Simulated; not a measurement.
# Zn2Mn4O8, PBE: a self-consistent calculation at fixed positions

Program: an electronic-structure code (development build), plane waves with its own PAW datasets. The cell is a slab in vacuum. It was generated, and needn't be a real material.

## Input

Lengths are in Å, energies in eV and positions fractional. Keys for the starting density, mixing and convergence are left out.

```yaml
crystal:
  lattice:
    - [5.625518, 0.0, 0.0]
    - [3.02483, -5.286761, 0.0]
    - [0.0, 0.0, 20.82133085]
  atoms:
    - { symbol: Zn, position: [0.861089, 0.666619, 0.54014731] }
    - { symbol: Zn, position: [0.172003, 0.00206, 0.4841175] }
    - { symbol: Mn, position: [0.529981, 0.306745, 0.52305728] }
    - { symbol: Mn, position: [0.090232, 0.570599, 0.41157155] }
    - { symbol: Mn, position: [0.586215, 0.063776, 0.40823519] }
    - { symbol: Mn, position: [0.654997, 0.550285, 0.40891536] }
    - { symbol: O, position: [0.261021, 0.7283, 0.4725304] }
    - { symbol: O, position: [0.716969, 0.430417, 0.58844604] }
    - { symbol: O, position: [0.160777, 0.042381, 0.59176481] }
    - { symbol: O, position: [0.207149, 0.501394, 0.5879667] }
    - { symbol: O, position: [0.730517, 0.012777, 0.59169298] }
    - { symbol: O, position: [0.715757, 0.220478, 0.45906844] }
    - { symbol: O, position: [0.807388, 0.736371, 0.46803453] }
    - { symbol: O, position: [0.284105, 0.196547, 0.45647163] }
kpoints:
  mp_grid: { grid: [4, 4, 1], shift: [0.0, 0.0, 0.0] }
magnetization:
  spin_polarized: false
scf:
  occupations: { method: fermi_dirac }
  lower_state_search: "off"
hamiltonian:
  pseudopotentials: { kind: paw }
  xc: pbe
efield:
  axis: 3
  dipole_correction: true
  amplitude: -0.202
basis:
  ecutwfc: 420
```

## Result

- Free energy: -26746.1633 eV per cell, -1910.4402 eV per atom (its zero depends on the PAW datasets)
- Energy extrapolated to zero smearing: -26745.7411 eV per cell
- Valence electrons: 132
- k-points at the start of the run: 10
- Spin: not polarised

Electrons near each atom are the smooth valence density's integral over a sphere (radii in Å: Zn 1.40, Mn 1.40, O 0.95). The spheres may overlap, only waves up to 11 Å⁻¹ are summed, and the values aren't ionic charges.

| Atom | Electrons |
|---|---|
| Zn 1 | 12.70 |
| Zn 2 | 13.51 |
| Mn 3 | 15.39 |
| Mn 4 | 14.64 |
| Mn 5 | 15.13 |
| Mn 6 | 14.16 |
| O 7 | 5.86 |
| O 8 | 5.28 |
| O 9 | 5.15 |
| O 10 | 5.37 |
| O 11 | 5.28 |
| O 12 | 5.88 |
| O 13 | 5.91 |
| O 14 | 5.79 |

Long-wave Fourier components of the smooth valence density, as the integral over the cell of the density times exp(-iG·r), in electrons:

| h k l | d, Å | Re | Im |
|---|---|---|---|
| 0 0 1 | 20.821 | -119 | -12.4 |
| 0 0 2 | 10.411 | 84.1 | 20.6 |
| 0 0 3 | 6.940 | -39.9 | -22.4 |
| 0 1 0 | 5.287 | -9.69 | -2.45 |
| 0 0 4 | 5.205 | 0.08 | 18.3 |
| 0 1 1 | 5.124 | 11.3 | 5.69 |
| 0 1 -1 | 5.124 | 4.50 | -0.85 |
| 1 1 0 | 5.048 | -6.59 | 16.9 |
| 1 1 1 | 4.906 | 6.94 | -9.31 |
| 1 1 -1 | 4.906 | 3.21 | -20.9 |
| 1 0 0 | 4.883 | -6.67 | 11.8 |
| 1 0 1 | 4.754 | 7.84 | -4.60 |
| 1 0 -1 | 4.754 | 3.73 | -14.8 |
| 0 1 2 | 4.714 | -8.56 | -6.77 |

This state isn't known to be the ground state. Spin polarisation was switched off, and a magnetic state may lie much lower.
